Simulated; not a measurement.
# Cs2Ge4, HSE06: a self-consistent calculation at fixed positions

Program: an electronic-structure code (development build), plane waves with its own PAW datasets. The cell is a known structure type with other elements put in, at an estimated volume. It was generated, and needn't be a real material.

## Input

Lengths are in Å, energies in eV and positions fractional. Keys for the starting density, mixing and convergence are left out.

```yaml
crystal:
  lattice:
    - [0.0, 2.939658, 5.02255]
    - [0.0, -2.939658, 5.02255]
    - [5.180344, 2.939658, 0.0]
  atoms:
    - { symbol: Cs, position: [0.0, 0.0, 0.0] }
    - { symbol: Cs, position: [0.25, 0.25, 0.5] }
    - { symbol: Ge, position: [0.667, 0.333, 0.666] }
    - { symbol: Ge, position: [0.333, 0.667, 0.334] }
    - { symbol: Ge, position: [0.583, 0.917, 0.834] }
    - { symbol: Ge, position: [0.917, 0.583, 0.166] }
kpoints:
  mp_grid: { grid: [2, 2, 2], shift: [0, 0, 0] }
magnetization:
  spin_polarized: false
scf:
  occupations: { method: fermi_dirac }
hamiltonian:
  pseudopotentials: { kind: paw }
  xc: hse06
basis:
  ecutwfc: 420
```

## Result

The hybrid ran on the mesh above. Its free energy and density were then corrected to a 4×4×4 mesh, by adding the change that a PBE run showed between the two meshes.

- Free energy: -28527.7326 eV per cell, -4754.6221 eV per atom (its zero depends on the PAW datasets)
- Valence electrons: 74
- k-points at the start of the run: 5
- Spin: not polarised

Electrons near each atom are the smooth valence density's integral over a sphere (radii in Å: Cs 1.40, Ge 1.40). The spheres may overlap, only waves up to 11 Å⁻¹ are summed, and the values aren't ionic charges.

| Atom | Electrons |
|---|---|
| Cs 1 | 6.79 |
| Cs 2 | 6.79 |
| Ge 3 | 12.59 |
| Ge 4 | 12.59 |
| Ge 5 | 12.59 |
| Ge 6 | 12.59 |

Long-wave Fourier components of the smooth valence density, as its integral over the cell times exp(-iG·r), in electrons:

| h k l | d, Å | Re | Im |
|---|---|---|---|
| 0 1 0 | 4.557 | -6.24 | 6.24 |
| 0 1 -1 | 4.557 | -6.24 | -6.24 |
| 1 0 0 | 4.557 | -6.24 | 6.24 |
| 1 0 1 | 4.557 | -6.24 | -6.24 |
| 1 1 1 | 3.606 | -13.3 | 0.00 |
| 1 1 -1 | 3.606 | -13.3 | 0.00 |
| 0 1 1 | 2.855 | 21.3 | 21.3 |
| 0 1 -2 | 2.855 | 21.3 | -21.3 |
| 1 0 2 | 2.855 | 21.3 | -21.3 |
| 1 0 -1 | 2.855 | 21.3 | 21.3 |
| 1 2 0 | 2.801 | -6.60 | -6.60 |
| 1 2 -1 | 2.801 | -6.60 | 6.60 |
| 2 1 0 | 2.801 | -6.60 | -6.60 |
| 2 1 1 | 2.801 | -6.60 | 6.60 |

This state isn't known to be the ground state.
